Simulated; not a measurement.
# Fe2AlB2, PBE: a self-consistent calculation at fixed positions

Program: an electronic-structure code (development build), plane waves with its own PAW datasets. The cell is strained, with displaced atoms. It was generated, and needn't be a real material.

## Input

Lengths are in Å, energies in eV and positions fractional. Keys for the starting density, mixing and convergence are left out.

```yaml
crystal:
  lattice:
    - [3.019741, -0.00981, 0.017572]
    - [1.528336, -5.328112, -0.083986]
    - [-0.017178, -0.048183, -2.740422]
  atoms:
    - { symbol: Fe, position: [0.164322, 0.696664, 0.007679], spin: 4, spin_axis: [-0.71778, -0.21162, 0.66333] }
    - { symbol: Fe, position: [0.851361, 0.29543, 0.002087], spin: 4, spin_axis: [-0.84169, -0.17071, -0.51227] }
    - { symbol: Al, position: [0.510385, 0.99501, 0.50671] }
    - { symbol: B, position: [0.686593, 0.585086, 0.496874] }
    - { symbol: B, position: [0.288597, 0.405402, 0.502851] }
kpoints:
  mp_grid: { grid: [6, 4, 7], shift: [0.5, 0.0, 0.5] }
magnetization:
  noncollinear: true
  spin_orbit: false
scf:
  occupations: { method: fermi_dirac }
hamiltonian:
  pseudopotentials: { kind: paw }
  xc: pbe
basis:
  ecutwfc: 420
```

## Result

- Free energy: -9812.0354 eV per cell, -1962.4071 eV per atom (its zero depends on the PAW datasets)
- Energy extrapolated to zero smearing: -9811.9838 eV per cell
- Valence electrons: 41
- k-points at the start of the run: 84
- Spin: spinor wavefunctions
- Total spin moment of the cell: about (-1.9, -0.5, 0.2) μB

Electrons near each atom are the smooth valence density's integral over a sphere (radii in Å: Fe 1.40, Al 1.40, B 1.15). The spheres may overlap, only waves up to 11 Å⁻¹ are summed, and the values aren't ionic charges. The spin moments are the program's own, under a smooth weight round each atom that overlaps its neighbours', so an atom can show some of a neighbour's spin and they needn't add up to the total.

| Atom | Electrons | Spin moment (x, y, z), μB |
|---|---|---|
| Fe 1 | 16.72 | -0.95, -0.23, 0.09 |
| Fe 2 | 16.71 | -0.96, -0.23, 0.09 |
| Al 3 | 2.72 | 0.01, 0.00, 0.00 |
| B 4 | 3.57 | -0.11, -0.03, 0.01 |
| B 5 | 3.55 | -0.10, -0.03, 0.01 |

Long-wave Fourier components of the smooth valence density, as its integral over the cell times exp(-iG·r), in electrons:

| h k l | d, Å | Re | Im |
|---|---|---|---|
| 0 1 0 | 5.321 | -10.8 | -0.28 |
| 1 1 0 | 2.910 | 13.0 | -0.41 |
| 1 0 0 | 2.900 | 11.2 | -0.66 |
| 0 0 1 | 2.739 | 19.0 | -0.66 |
| 0 2 0 | 2.660 | -16.0 | -0.78 |
| 0 1 1 | 2.471 | -4.27 | 0.09 |
| 0 1 -1 | 2.401 | -4.92 | -0.32 |
| 1 2 0 | 2.307 | -16.7 | 0.19 |
| 1 -1 0 | 2.291 | -17.0 | 1.44 |
| 1 0 -1 | 2.013 | 9.80 | -0.15 |
| 1 1 -1 | 1.997 | 10.3 | 0.10 |
| 1 1 1 | 1.992 | 10.7 | -0.55 |
| 1 0 1 | 1.970 | 9.05 | -0.66 |
| 0 2 1 | 1.943 | -13.6 | -0.28 |

This state isn't known to be the ground state.
